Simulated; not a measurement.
# Cr3Al12, PBE: a self-consistent calculation at fixed positions

Program: an electronic-structure code (development build), plane waves with its own PAW datasets. The cell matches entry 1548892 of the Crystallography Open Database, at 1.014 times its volume per atom.

## Input

Lengths are in Å, energies in eV and positions fractional. Keys for the starting density, mixing and convergence are left out.

```yaml
crystal:
  lattice:
    - [5.180989, 0.0, 0.0]
    - [2.590495, -8.746323, 0.0]
    - [0.923013, 0.0, -5.050425]
  atoms:
    - { symbol: Cr, position: [0.28855, 0.2735, 0.1911] }
    - { symbol: Cr, position: [0.56205, 0.7265, 0.1911] }
    - { symbol: Al, position: [0.2655, 0.0, 0.0048] }
    - { symbol: Cr, position: [0.7728, 0.0, 0.8505] }
    - { symbol: Al, position: [0.6177, 0.0, 0.3647] }
    - { symbol: Al, position: [0.8149, 0.2366, 0.0771] }
    - { symbol: Al, position: [0.0515, 0.7634, 0.0771] }
    - { symbol: Al, position: [0.4526, 0.2454, 0.6757] }
    - { symbol: Al, position: [0.698, 0.7546, 0.6757] }
    - { symbol: Al, position: [0.0236, 0.153, 0.5442] }
    - { symbol: Al, position: [0.1766, 0.847, 0.5442] }
    - { symbol: Al, position: [0.8379, 0.4672, 0.4379] }
    - { symbol: Al, position: [0.3051, 0.5328, 0.4379] }
    - { symbol: Al, position: [0.9929, 0.4924, 0.924] }
    - { symbol: Al, position: [0.4853, 0.5076, 0.924] }
kpoints:
  mp_grid: { grid: [4, 2, 4], shift: [0.0, 0.5, 0.5] }
magnetization:
  spin_polarized: false
scf:
  occupations: { method: fermi_dirac }
  lower_state_search: "off"
hamiltonian:
  pseudopotentials: { kind: paw }
  xc: pbe
basis:
  ecutwfc: 420
```

## Result

- Free energy: -16585.3904 eV per cell, -1105.6927 eV per atom (its zero depends on the PAW datasets)
- Energy extrapolated to zero smearing: -16585.2835 eV per cell
- Valence electrons: 78
- k-points at the start of the run: 16
- Spin: not polarised

Electrons near each atom are the smooth valence density's integral over a sphere (radii in Å: Cr 1.40, Al 1.40). The spheres may overlap, only waves up to 11 Å⁻¹ are summed, and the values aren't ionic charges.

| Atom | Electrons |
|---|---|
| Cr 1 | 13.54 |
| Cr 2 | 13.54 |
| Al 3 | 2.20 |
| Cr 4 | 13.67 |
| Al 5 | 2.22 |
| Al 6 | 2.27 |
| Al 7 | 2.27 |
| Al 8 | 2.23 |
| Al 9 | 2.23 |
| Al 10 | 2.33 |
| Al 11 | 2.33 |
| Al 12 | 2.27 |
| Al 13 | 2.27 |
| Al 14 | 2.35 |
| Al 15 | 2.35 |

Long-wave Fourier components of the smooth valence density, as its integral over the cell times exp(-iG·r), in electrons:

| h k l | d, Å | Re | Im |
|---|---|---|---|
| 0 1 0 | 8.746 | 7.93 | 0.00 |
| 0 0 1 | 5.050 | 14.5 | -11.4 |
| 1 0 0 | 4.893 | -10.8 | 4.37 |
| 1 1 0 | 4.893 | -10.8 | 4.37 |
| 0 1 1 | 4.374 | 4.69 | 11.6 |
| 0 1 -1 | 4.374 | 4.69 | -11.6 |
| 0 2 0 | 4.373 | -8.79 | 0.00 |
| 1 0 1 | 3.863 | -17.2 | 16.0 |
| 1 1 1 | 3.863 | -17.2 | 16.0 |
| 1 2 0 | 3.837 | 16.8 | 17.9 |
| 1 -1 0 | 3.837 | 16.8 | 17.9 |
| 0 2 1 | 3.306 | -0.83 | 24.9 |
| 0 2 -1 | 3.306 | -0.83 | -24.9 |
| 1 2 1 | 3.276 | 5.45 | -3.73 |

This state isn't known to be the ground state.
